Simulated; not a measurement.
# Mn4O8H4, a composed functional: a self-consistent calculation at fixed positions

Program: an electronic-structure code (development build), plane waves with its own PAW datasets. The cell is a slab in vacuum. It was generated, and needn't be a real material.

## Input

Lengths are in Å, energies in eV and positions fractional. Keys for the starting density, mixing and convergence are left out.

```yaml
crystal:
  lattice:
    - [10.556218, 0.0, 0.0]
    - [-0.032685, 2.986212, 0.0]
    - [0.0, 0.0, 20.97925957]
  atoms:
    - { symbol: Mn, position: [0.142153, 0.235572, 0.41740389] }
    - { symbol: Mn, position: [0.35742, 0.667388, 0.51993939] }
    - { symbol: Mn, position: [0.637292, 0.150069, 0.54183045] }
    - { symbol: Mn, position: [0.855337, 0.717442, 0.43656698] }
    - { symbol: O, position: [0.812563, 0.192809, 0.48927786] }
    - { symbol: O, position: [0.686415, 0.622675, 0.59241694] }
    - { symbol: O, position: [0.315664, 0.209764, 0.47009184] }
    - { symbol: O, position: [0.186483, 0.635973, 0.57468293] }
    - { symbol: O, position: [0.926414, 0.119658, 0.59483794] }
    - { symbol: O, position: [0.569329, 0.681738, 0.48969208] }
    - { symbol: O, position: [0.426198, 0.142805, 0.57154222] }
    - { symbol: O, position: [0.070822, 0.709671, 0.46833804] }
    - { symbol: H, position: [0.889013, 0.144355, 0.55408781] }
    - { symbol: H, position: [0.603091, 0.713504, 0.44920528] }
    - { symbol: H, position: [0.397831, 0.243487, 0.40516206] }
    - { symbol: H, position: [0.103378, 0.670916, 0.50936999] }
kpoints:
  mp_grid: { grid: [2, 6, 1], shift: [0.0, 0.5, 0.0] }
magnetization:
  spin_polarized: false
scf:
  occupations: { method: fermi_dirac }
  lower_state_search: "off"
hamiltonian:
  pseudopotentials: { kind: paw }
  xc:
    exchange: { pbe: { weight: 1.0, kappa: 1.256, mu: 0.1292 } }
    correlation: pbe
efield:
  axis: 3
  dipole_correction: true
basis:
  ecutwfc: 420
```

## Result

- Free energy: -19998.0688 eV per cell, -1249.8793 eV per atom (its zero depends on the PAW datasets)
- Energy extrapolated to zero smearing: -19997.6327 eV per cell
- Valence electrons: 112
- k-points at the start of the run: 6
- Spin: not polarised

Electrons near each atom are the smooth valence density's integral over a sphere (radii in Å: Mn 1.40, O 0.95, H 0.66). The spheres may overlap, only waves up to 11 Å⁻¹ are summed, and the values aren't ionic charges.

| Atom | Electrons |
|---|---|
| Mn 1 | 14.35 |
| Mn 2 | 15.25 |
| Mn 3 | 15.10 |
| Mn 4 | 14.47 |
| O 5 | 5.59 |
| O 6 | 5.45 |
| O 7 | 5.62 |
| O 8 | 5.24 |
| O 9 | 5.51 |
| O 10 | 5.90 |
| O 11 | 5.47 |
| O 12 | 5.82 |
| H 13 | 1.16 |
| H 14 | 1.17 |
| H 15 | 0.45 |
| H 16 | 1.14 |

Long-wave Fourier components of the smooth valence density, as its integral over the cell times exp(-iG·r), in electrons:

| h k l | d, Å | Re | Im |
|---|---|---|---|
| 0 0 1 | 20.979 | -103 | 1.11 |
| 1 0 0 | 10.556 | -0.51 | -0.20 |
| 0 0 2 | 10.490 | 80.4 | -1.71 |
| 1 0 1 | 9.429 | -2.48 | -10.1 |
| 1 0 -1 | 9.429 | 6.87 | 10.6 |
| 1 0 2 | 7.441 | 0.75 | 18.6 |
| 1 0 -2 | 7.441 | -13.9 | -19.2 |
| 0 0 3 | 6.993 | -49.7 | 1.45 |
| 1 0 3 | 5.830 | 5.08 | -23.9 |
| 1 0 -3 | 5.830 | 19.0 | 24.6 |
| 2 0 0 | 5.278 | -11.5 | 0.29 |
| 0 0 4 | 5.245 | 19.4 | -0.41 |
| 2 0 1 | 5.118 | 10.5 | 0.06 |
| 2 0 -1 | 5.118 | 10.9 | -2.07 |

This state isn't known to be the ground state.
